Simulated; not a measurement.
# Sn2As2Ta2, a composed functional: a self-consistent calculation at fixed positions

Program: an electronic-structure code (development build), plane waves with its own PAW datasets. The cell is a known structure type with other elements put in, then strained and with its atoms displaced. It was generated, and needn't be a real material.

## Input

Lengths are in Å, energies in eV and positions fractional. Keys for the starting density, mixing and convergence are left out.

```yaml
crystal:
  lattice:
    - [3.799003, 0.002453, 0.003485]
    - [0.002453, 3.801732, -0.003141]
    - [0.007825, -0.007054, 8.531158]
  atoms:
    - { symbol: Sn, position: [0.020946, 0.016797, 0.99566] }
    - { symbol: Sn, position: [0.49872, 0.490088, 0.993043] }
    - { symbol: As, position: [0.510215, 0.030094, 0.626729] }
    - { symbol: As, position: [0.995609, 0.537036, 0.399194] }
    - { symbol: Ta, position: [0.517338, 0.95362, 0.252684] }
    - { symbol: Ta, position: [0.001925, 0.477527, 0.751164] }
kpoints:
  mp_grid: { grid: [5, 5, 2], shift: [0.5, 0.5, 0.5] }
magnetization:
  spin_polarized: false
scf:
  occupations: { method: fermi_dirac }
  lower_state_search: "off"
hamiltonian:
  pseudopotentials: { kind: paw }
  xc: { exchange: r2scan, correlation: pbe }
basis:
  ecutwfc: 500
```

## Result

- Free energy: -41687.7284 eV per cell, -6947.9547 eV per atom (its zero depends on the PAW datasets)
- Energy extrapolated to zero smearing: -41687.6994 eV per cell
- Valence electrons: 84
- k-points at the start of the run: 25
- Spin: not polarised

Electrons near each atom are the smooth valence density's integral over a sphere (radii in Å: Sn 1.40, As 1.40, Ta 1.40). The spheres may overlap, only waves up to 11 Å⁻¹ are summed, and the values aren't ionic charges.

| Atom | Electrons |
|---|---|
| Sn 1 | 12.78 |
| Sn 2 | 12.78 |
| As 3 | 14.02 |
| As 4 | 13.98 |
| Ta 5 | 10.93 |
| Ta 6 | 11.08 |

Long-wave Fourier components of the smooth valence density, as its integral over the cell times exp(-iG·r), in electrons:

| h k l | d, Å | Re | Im |
|---|---|---|---|
| 0 0 1 | 8.531 | 4.33 | 2.65 |
| 0 0 2 | 4.266 | 6.14 | 1.37 |
| 0 1 0 | 3.802 | -0.24 | 0.08 |
| 1 0 0 | 3.799 | 0.02 | 0.51 |
| 0 1 -1 | 3.475 | -5.52 | -1.25 |
| 1 0 1 | 3.473 | -0.42 | -1.34 |
| 0 1 1 | 3.470 | 7.21 | -3.08 |
| 1 0 -1 | 3.468 | -1.69 | -2.69 |
| 0 0 3 | 2.844 | 25.6 | -0.91 |
| 0 1 -2 | 2.840 | 1.11 | 17.3 |
| 1 0 2 | 2.840 | 3.38 | 17.1 |
| 0 1 2 | 2.836 | -6.70 | -20.3 |
| 1 0 -2 | 2.834 | 2.56 | -20.3 |
| 1 1 0 | 2.689 | -14.7 | 1.17 |

This state isn't known to be the ground state.
